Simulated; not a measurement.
# Cr2Se2, a composed functional: a self-consistent calculation at fixed positions

Program: an electronic-structure code (development build), plane waves with its own PAW datasets. The cell is a known structure type with other elements put in, at an estimated volume. It was generated, and needn't be a real material.

## Input

Lengths are in Å, energies in eV and positions fractional. Keys for the starting density, mixing and convergence are left out.

```yaml
crystal:
  lattice:
    - [1.838939, 3.185133, 0.0]
    - [-1.838939, 3.185133, 0.0]
    - [0.0, 0.0, 5.3714]
  atoms:
    - { symbol: Cr, position: [0.0, 0.0, 0.0], spin: 3.0 }
    - { symbol: Cr, position: [0.0, 0.0, 0.5], spin: -3.0 }
    - { symbol: Se, position: [0.33333, 0.33334, 0.25] }
    - { symbol: Se, position: [0.66666, 0.66667, 0.75] }
kpoints:
  mp_grid: { grid: [6, 6, 4], shift: [0, 0, 0] }
magnetization:
  spin_polarized: true
scf:
  occupations: { method: fermi_dirac, width: 0.013 }
hamiltonian:
  pseudopotentials: { kind: paw }
  xc: { preset: r2scan0, exx: 0.194 }
basis:
  ecutwfc: 500
```

## Result

- Free energy: -17720.0700 eV per cell, -4430.0175 eV per atom (its zero depends on the PAW datasets)
- Energy extrapolated to zero smearing: -17720.0700 eV per cell
- Valence electrons: 60
- k-points at the start of the run: 24
- Spin: collinear
- Total spin moment of the cell: about 0.0 μB

Electrons near each atom are the smooth valence density's integral over a sphere (radii in Å: Cr 1.40, Se 1.40). The spheres may overlap, only waves up to 11 Å⁻¹ are summed, and the values aren't ionic charges. The spin moments are the program's own, from other spheres that don't overlap.

| Atom | Electrons | Spin moment, μB |
|---|---|---|
| Cr 1 | 13.48 | 3.29 |
| Cr 2 | 13.48 | -3.29 |
| Se 3 | 15.47 | 0.00 |
| Se 4 | 15.47 | 0.00 |

Long-wave Fourier components of the smooth valence density, as its integral over the cell times exp(-iG·r), in electrons:

| h k l | d, Å | Re | Im |
|---|---|---|---|
| 1 0 0 | 3.185 | 8.17 | 0.00 |
| 0 1 0 | 3.185 | 8.18 | 0.00 |
| 1 1 0 | 3.185 | 8.18 | 0.00 |
| 1 0 1 | 2.740 | -17.9 | 0.00 |
| 1 0 -1 | 2.740 | 17.9 | 0.00 |
| 0 1 1 | 2.740 | -17.8 | 0.00 |
| 0 1 -1 | 2.740 | 17.8 | 0.00 |
| 1 1 1 | 2.740 | 17.8 | 0.00 |
| 1 1 -1 | 2.740 | -17.8 | 0.00 |
| 0 0 2 | 2.686 | -2.84 | 0.00 |
| 1 0 2 | 2.053 | 21.7 | 0.00 |
| 1 0 -2 | 2.053 | 21.7 | 0.00 |
| 0 1 2 | 2.053 | 21.7 | 0.00 |
| 0 1 -2 | 2.053 | 21.7 | 0.00 |

This state isn't known to be the ground state.
